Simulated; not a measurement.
# Tm3SiMn3Ga2N, PBE: a self-consistent calculation at fixed positions

Program: an electronic-structure code (development build), plane waves with its own PAW datasets. The cell is a crystal's, with a point defect. It was generated, and needn't be a real material.

## Input

Lengths are in Å, energies in eV and positions fractional. Keys for the starting density, mixing and convergence are left out.

```yaml
crystal:
  lattice:
    - [3.744816, 5.883321, -0.048814]
    - [-3.620518, 5.811558, -0.152655]
    - [0.063271, -0.070874, 4.354888]
  atoms:
    - { symbol: Tm, position: [0.575308, 0.427986, 0.481299] }
    - { symbol: Tm, position: [0.399428, 0.010049, 0.500678] }
    - { symbol: Tm, position: [0.99176, 0.57709, 0.500377] }
    - { symbol: Si, position: [0.974444, 0.002135, 0.47687] }
    - { symbol: Mn, position: [0.244299, 0.75696, 0.026378] }
    - { symbol: Mn, position: [0.757958, 0.989748, 0.011382] }
    - { symbol: Mn, position: [0.989396, 0.230792, 0.975387] }
    - { symbol: Ga, position: [0.331083, 0.336599, 0.991642] }
    - { symbol: Ga, position: [0.691652, 0.654351, 0.972846] }
    - { symbol: "N", position: [0.211953, 0.789864, 0.491454] }
kpoints:
  mp_grid: { grid: [3, 3, 4], shift: [0.5, 0.5, 0.5] }
magnetization:
  spin_polarized: false
scf:
  occupations: { method: fermi_dirac }
  lower_state_search: "off"
hamiltonian:
  pseudopotentials: { kind: paw }
  xc: pbe
basis:
  ecutwfc: 420
```

## Result

- Free energy: -59016.8138 eV per cell, -5901.6814 eV per atom (its zero depends on the PAW datasets)
- Energy extrapolated to zero smearing: -59016.0922 eV per cell
- Valence electrons: 149
- k-points at the start of the run: 18
- Spin: not polarised

Electrons near each atom are the smooth valence density's integral over a sphere (radii in Å: Tm 1.40, Si 1.40, Mn 1.40, Ga 1.40, N 1.02). The spheres may overlap, only waves up to 11 Å⁻¹ are summed, and the values aren't ionic charges.

| Atom | Electrons |
|---|---|
| Tm 1 | 20.87 |
| Tm 2 | 20.89 |
| Tm 3 | 20.91 |
| Si 4 | 4.10 |
| Mn 5 | 14.36 |
| Mn 6 | 14.25 |
| Mn 7 | 14.19 |
| Ga 8 | 12.08 |
| Ga 9 | 12.15 |
| N 10 | 5.00 |

Long-wave Fourier components of the smooth valence density, as its integral over the cell times exp(-iG·r), in electrons:

| h k l | d, Å | Re | Im |
|---|---|---|---|
| 1 0 0 | 6.289 | -5.54 | -4.03 |
| 0 1 0 | 6.171 | -9.01 | 4.25 |
| 1 1 0 | 5.844 | -4.51 | -1.81 |
| 0 0 1 | 4.352 | -3.95 | -1.25 |
| 1 -1 0 | 3.681 | -9.43 | -15.4 |
| 0 1 -1 | 3.629 | 11.4 | -2.40 |
| 1 0 1 | 3.590 | 11.9 | 8.64 |
| 1 0 -1 | 3.567 | 14.8 | 4.01 |
| 1 1 -1 | 3.549 | 6.90 | 8.33 |
| 0 1 1 | 3.487 | 15.4 | -3.09 |
| 2 1 0 | 3.474 | -11.2 | 3.08 |
| 1 1 1 | 3.435 | 13.8 | -2.27 |
| 1 2 0 | 3.414 | -9.04 | -6.27 |
| 2 0 0 | 3.145 | 5.90 | 6.29 |

This state isn't known to be the ground state.
